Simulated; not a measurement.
# CoFe, PBE: a self-consistent calculation at fixed positions

Program: an electronic-structure code (development build), plane waves with its own PAW datasets. The cell is a known structure type with other elements put in, at an estimated volume. It was generated, and needn't be a real material.

## Input

Lengths are in Å, energies in eV and positions fractional. Keys for the starting density, mixing and convergence are left out.

```yaml
crystal:
  lattice:
    - [2.56593431, 0.0, 0.0]
    - [0.0, 2.56593431, 0.0]
    - [0.0, 0.0, 3.6287791]
  atoms:
    - { symbol: Co, position: [0.0, 0.0, 0.0], spin: 2.5, spin_axis: [0.0, 0.0, 1.0] }
    - { symbol: Fe, position: [0.5, 0.5, 0.5], spin: 3.33, spin_axis: [0.67407, 0.0, -0.73867] }
kpoints:
  mp_grid: { grid: [7, 7, 5], shift: [0.0, 0.0, 0.5] }
magnetization:
  noncollinear: true
  spin_orbit: false
scf:
  occupations: { method: gaussian, width: 0.0493 }
hamiltonian:
  pseudopotentials: { kind: paw }
  xc: pbe
basis:
  ecutwfc: 420
```

## Result

The moments were held by a constraint that the input above leaves out: spin_locking {"lock_directions": true}.

- Free energy: -9606.2671 eV per cell, -4803.1335 eV per atom (its zero depends on the PAW datasets)
- Energy extrapolated to zero smearing: -9606.2651 eV per cell
- Valence electrons: 33
- k-points at the start of the run: 30
- Spin: spinor wavefunctions
- Total spin moment of the cell: about (1.6, 0.0, -1.7) μB

Electrons near each atom are the smooth valence density's integral over a sphere (radii in Å: Co 1.39, Fe 1.40). The spheres may overlap, only waves up to 11 Å⁻¹ are summed, and the values aren't ionic charges. The spin moments are the program's own, under a smooth weight round each atom that overlaps its neighbours', so an atom can show some of a neighbour's spin and they needn't add up to the total.

| Atom | Electrons | Spin moment (x, y, z), μB |
|---|---|---|
| Co 1 | 16.85 | 0.03, 0.00, -0.03 |
| Fe 2 | 15.87 | 1.50, 0.00, -1.65 |

Long-wave Fourier components of the smooth valence density, as its integral over the cell times exp(-iG·r), in electrons:

| h k l | d, Å | Re | Im |
|---|---|---|---|
| 0 0 1 | 3.629 | 1.15 | 0.00 |
| 0 1 0 | 2.566 | 1.20 | 0.00 |
| 1 0 0 | 2.566 | 1.20 | 0.00 |
| 0 1 1 | 2.095 | 18.6 | 0.00 |
| 0 1 -1 | 2.095 | 18.6 | 0.00 |
| 1 0 1 | 2.095 | 18.6 | 0.00 |
| 1 0 -1 | 2.095 | 18.6 | 0.00 |
| 1 1 0 | 1.814 | 16.2 | 0.00 |
| 1 -1 0 | 1.814 | 16.2 | 0.00 |
| 0 0 2 | 1.814 | 16.3 | 0.00 |
| 1 1 1 | 1.623 | 1.16 | 0.00 |
| 1 1 -1 | 1.623 | 1.16 | 0.00 |
| 1 -1 1 | 1.623 | 1.16 | 0.00 |
| 1 -1 -1 | 1.623 | 1.16 | 0.00 |
